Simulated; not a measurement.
# BaMoP2O11CaZr, PBE: a self-consistent calculation at fixed positions

Program: an electronic-structure code (development build), plane waves with its own PAW datasets. The cell is a stack of two films. It was generated, and needn't be a real material.

## Input

Lengths are in Å, energies in eV and positions fractional. Keys for the starting density, mixing and convergence are left out.

```yaml
crystal:
  lattice:
    - [6.791554, -0.008914, 0.0027]
    - [0.166699, 4.428568, -0.014548]
    - [0.003417, -0.028102, 8.546664]
  atoms:
    - { symbol: Ba, position: [0.620163, 0.48893, 0.07519] }
    - { symbol: Mo, position: [0.118954, 0.494634, 0.077271], spin: 2.0 }
    - { symbol: P, position: [0.349558, 0.391837, 0.493085] }
    - { symbol: P, position: [0.928027, 0.022674, 0.32074] }
    - { symbol: O, position: [0.330195, 0.096053, 0.582431] }
    - { symbol: O, position: [0.956308, 0.025519, 0.551768] }
    - { symbol: O, position: [0.945154, 0.310674, 0.232977] }
    - { symbol: O, position: [0.318677, 0.377052, 0.269485] }
    - { symbol: O, position: [0.204649, 0.570705, 0.586748] }
    - { symbol: O, position: [0.067953, 0.826642, 0.236697] }
    - { symbol: O, position: [0.528036, 0.466879, 0.533874] }
    - { symbol: O, position: [0.740149, 0.935913, 0.286009] }
    - { symbol: Ca, position: [0.087442, 0.304744, 0.758258] }
    - { symbol: Zr, position: [0.58468, 0.8041, 0.754859] }
    - { symbol: O, position: [0.838265, 0.806866, 0.878655] }
    - { symbol: O, position: [0.340401, 0.806946, 0.877809] }
    - { symbol: O, position: [0.585133, 0.309644, 0.753783] }
kpoints:
  mp_grid: { grid: [3, 4, 2], shift: [0.5, 0.0, 0.5] }
magnetization:
  spin_polarized: true
scf:
  occupations: { method: fermi_dirac }
hamiltonian:
  pseudopotentials: { kind: paw }
  xc: pbe
basis:
  ecutwfc: 420
```

## Result

- Free energy: -24657.0264 eV per cell, -1450.4133 eV per atom (its zero depends on the PAW datasets)
- Energy extrapolated to zero smearing: -24656.9485 eV per cell
- Valence electrons: 122
- k-points at the start of the run: 12
- Spin: collinear
- Total spin moment of the cell: about 2.0 μB

Electrons near each atom are the smooth valence density's integral over a sphere (radii in Å: Ba 1.40, Mo 1.40, P 1.39, O 0.95, Ca 1.40, Zr 1.40). The spheres may overlap, only waves up to 11 Å⁻¹ are summed, and the values aren't ionic charges. The spin moments are the program's own, from other spheres that don't overlap.

| Atom | Electrons | Spin moment, μB |
|---|---|---|
| Ba 1 | 7.40 | 0.01 |
| Mo 2 | 12.49 | 1.43 |
| P 3 | 10.30 | 0.00 |
| P 4 | 10.12 | 0.01 |
| O 5 | 5.84 | -0.17 |
| O 6 | 5.43 | -0.34 |
| O 7 | 6.01 | 0.04 |
| O 8 | 5.57 | 0.01 |
| O 9 | 5.97 | -0.05 |
| O 10 | 6.01 | 0.04 |
| O 11 | 6.13 | -0.06 |
| O 12 | 6.05 | 0.00 |
| Ca 13 | 8.62 | 0.03 |
| Zr 14 | 10.20 | 0.01 |
| O 15 | 5.59 | -0.02 |
| O 16 | 5.60 | -0.02 |
| O 17 | 5.59 | -0.20 |

Long-wave Fourier components of the smooth valence density, as its integral over the cell times exp(-iG·r), in electrons:

| h k l | d, Å | Re | Im |
|---|---|---|---|
| 0 0 1 | 8.546 | -0.33 | 5.75 |
| 1 0 0 | 6.787 | 4.59 | -8.61 |
| 1 0 1 | 5.318 | 6.99 | -12.2 |
| 1 0 -1 | 5.312 | 5.07 | 23.0 |
| 0 1 0 | 4.429 | -12.1 | -1.37 |
| 0 0 2 | 4.273 | -16.1 | -11.2 |
| 0 1 -1 | 3.943 | -5.53 | 6.03 |
| 0 1 1 | 3.922 | -13.8 | 14.3 |
| 1 1 0 | 3.772 | -1.62 | 11.1 |
| 1 -1 0 | 3.649 | 12.1 | 17.3 |
| 1 0 2 | 3.618 | -15.1 | -12.9 |
| 1 0 -2 | 3.615 | 7.40 | -4.80 |
| 1 1 -1 | 3.457 | -21.6 | 0.70 |
| 1 1 1 | 3.445 | 3.59 | -10.1 |

This state isn't known to be the ground state.
